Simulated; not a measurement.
# Sc2Cl6, PBE: a self-consistent calculation at fixed positions

Program: an electronic-structure code (development build), plane waves with its own PAW datasets. The cell is strained, with displaced atoms. It was generated, and needn't be a real material.

## Input

Lengths are in Å, energies in eV and positions fractional. Keys for the starting density, mixing and convergence are left out.

```yaml
crystal:
  lattice:
    - [6.372002, 0.01715, 0.00103]
    - [-3.171149, 5.544911, 0.019432]
    - [-0.008943, -3.680904, 5.961793]
  atoms:
    - { symbol: Sc, position: [0.322647, 0.646801, 0.960187] }
    - { symbol: Sc, position: [0.631544, 0.281204, 0.915089] }
    - { symbol: Cl, position: [0.800554, 0.250783, 0.260529] }
    - { symbol: Cl, position: [0.074974, 0.799744, 0.198781] }
    - { symbol: Cl, position: [0.423441, 0.468398, 0.211385] }
    - { symbol: Cl, position: [0.278248, 0.851803, 0.810686] }
    - { symbol: Cl, position: [0.948817, 0.20068, 0.758416] }
    - { symbol: Cl, position: [0.574139, 0.526853, 0.783003] }
kpoints:
  mp_grid: { grid: [4, 4, 3], shift: [0.5, 0.0, 0.5] }
magnetization:
  spin_polarized: false
scf:
  occupations: { method: fermi_dirac }
  lower_state_search: "off"
hamiltonian:
  pseudopotentials: { kind: paw }
  xc: pbe
basis:
  ecutwfc: 420
```

## Result

- Free energy: -10762.7816 eV per cell, -1345.3477 eV per atom (its zero depends on the PAW datasets)
- Energy extrapolated to zero smearing: -10762.7816 eV per cell
- Valence electrons: 64
- k-points at the start of the run: 24
- Spin: not polarised

Electrons near each atom are the smooth valence density's integral over a sphere (radii in Å: Sc 1.40, Cl 1.28). The spheres may overlap, only waves up to 11 Å⁻¹ are summed, and the values aren't ionic charges.

| Atom | Electrons |
|---|---|
| Sc 1 | 10.00 |
| Sc 2 | 9.65 |
| Cl 3 | 6.15 |
| Cl 4 | 6.21 |
| Cl 5 | 6.19 |
| Cl 6 | 6.44 |
| Cl 7 | 6.29 |
| Cl 8 | 6.36 |

Long-wave Fourier components of the smooth valence density, as the integral over the cell of the density times exp(-iG·r), in electrons:

| h k l | d, Å | Re | Im |
|---|---|---|---|
| 0 0 1 | 5.975 | 23.3 | 6.31 |
| 1 0 0 | 5.298 | -8.47 | -2.40 |
| 0 1 -1 | 5.294 | -8.28 | 1.78 |
| 1 -1 0 | 5.275 | -9.54 | 0.01 |
| 0 1 0 | 4.736 | -10.8 | -2.82 |
| 1 0 -1 | 4.704 | -9.16 | 0.73 |
| 1 -1 1 | 4.690 | -9.19 | -2.85 |
| 1 0 1 | 3.491 | -7.73 | -8.99 |
| 1 -1 -1 | 3.483 | -4.61 | 1.12 |
| 0 1 -2 | 3.475 | -4.69 | 6.11 |
| 1 1 -1 | 3.209 | 4.61 | 0.99 |
| 1 -2 1 | 3.194 | 1.04 | -0.20 |
| 2 -1 0 | 3.186 | 0.72 | 1.97 |
| 0 1 1 | 3.022 | -4.14 | 1.96 |

This state isn't known to be the ground state.
